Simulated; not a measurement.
# N2Ag2O2C2, a composed functional: a self-consistent calculation at fixed positions

Program: an electronic-structure code (development build), plane waves with its own PAW datasets. The cell is a slab in vacuum. It was generated, and needn't be a real material.

## Input

Lengths are in Å, energies in eV and positions fractional. Keys for the starting density, mixing and convergence are left out.

```yaml
crystal:
  lattice:
    - [6.181773, 0.0, 0.0]
    - [0.012607, -5.349786, 0.0]
    - [0.0, 0.0, 19.62980382]
  atoms:
    - { symbol: "N", position: [0.259127, 0.782484, 0.43301503] }
    - { symbol: "N", position: [0.760001, 0.229781, 0.53141202] }
    - { symbol: Ag, position: [0.996, 0.010095, 0.56698498] }
    - { symbol: Ag, position: [0.509234, 0.007198, 0.56660504] }
    - { symbol: O, position: [0.241874, 0.376249, 0.47155331] }
    - { symbol: O, position: [0.754077, 0.632869, 0.49246864] }
    - { symbol: C, position: [0.239526, 0.577707, 0.4543032] }
    - { symbol: C, position: [0.75805, 0.428332, 0.51346073] }
kpoints:
  mp_grid: { grid: [3, 4, 1], shift: [0.5, 0.5, 0.0] }
magnetization:
  spin_polarized: false
scf:
  occupations: { method: fermi_dirac }
  lower_state_search: "off"
hamiltonian:
  pseudopotentials: { kind: paw }
  xc: { exchange: r2scan, correlation: pbesol }
efield:
  axis: 3
  dipole_correction: true
  amplitude: 0.139
basis:
  ecutwfc: 500
```

## Result

- Free energy: -17633.4887 eV per cell, -2204.1861 eV per atom (its zero depends on the PAW datasets)
- Energy extrapolated to zero smearing: -17633.4491 eV per cell
- Valence electrons: 68
- k-points at the start of the run: 6
- Spin: not polarised

Electrons near each atom are the smooth valence density's integral over a sphere (radii in Å: N 1.02, Ag 1.40, O 0.95, C 1.06). The spheres may overlap, only waves up to 11 Å⁻¹ are summed, and the values aren't ionic charges.

| Atom | Electrons |
|---|---|
| N 1 | 5.26 |
| N 2 | 5.71 |
| Ag 3 | 17.98 |
| Ag 4 | 17.91 |
| O 5 | 6.14 |
| O 6 | 6.05 |
| C 7 | 6.00 |
| C 8 | 6.02 |

Long-wave Fourier components of the smooth valence density, as the integral over the cell of the density times exp(-iG·r), in electrons:

| h k l | d, Å | Re | Im |
|---|---|---|---|
| 0 0 1 | 19.630 | -63.2 | 11.9 |
| 0 0 2 | 9.815 | 50.1 | -20.9 |
| 0 0 3 | 6.543 | -31.9 | 25.2 |
| 1 0 0 | 6.182 | 0.86 | 1.34 |
| 1 0 1 | 5.896 | -6.20 | -1.61 |
| 1 0 -1 | 5.896 | 4.52 | -1.84 |
| 0 1 0 | 5.350 | 21.2 | -1.53 |
| 1 0 2 | 5.231 | 10.6 | 2.59 |
| 1 0 -2 | 5.231 | -9.04 | 2.95 |
| 0 1 1 | 5.162 | -14.8 | 16.0 |
| 0 1 -1 | 5.162 | -21.8 | -12.6 |
| 0 0 4 | 4.907 | 12.7 | -24.2 |
| 0 1 2 | 4.697 | 3.96 | -27.5 |
| 0 1 -2 | 4.697 | 16.6 | 23.6 |

This state isn't known to be the ground state.
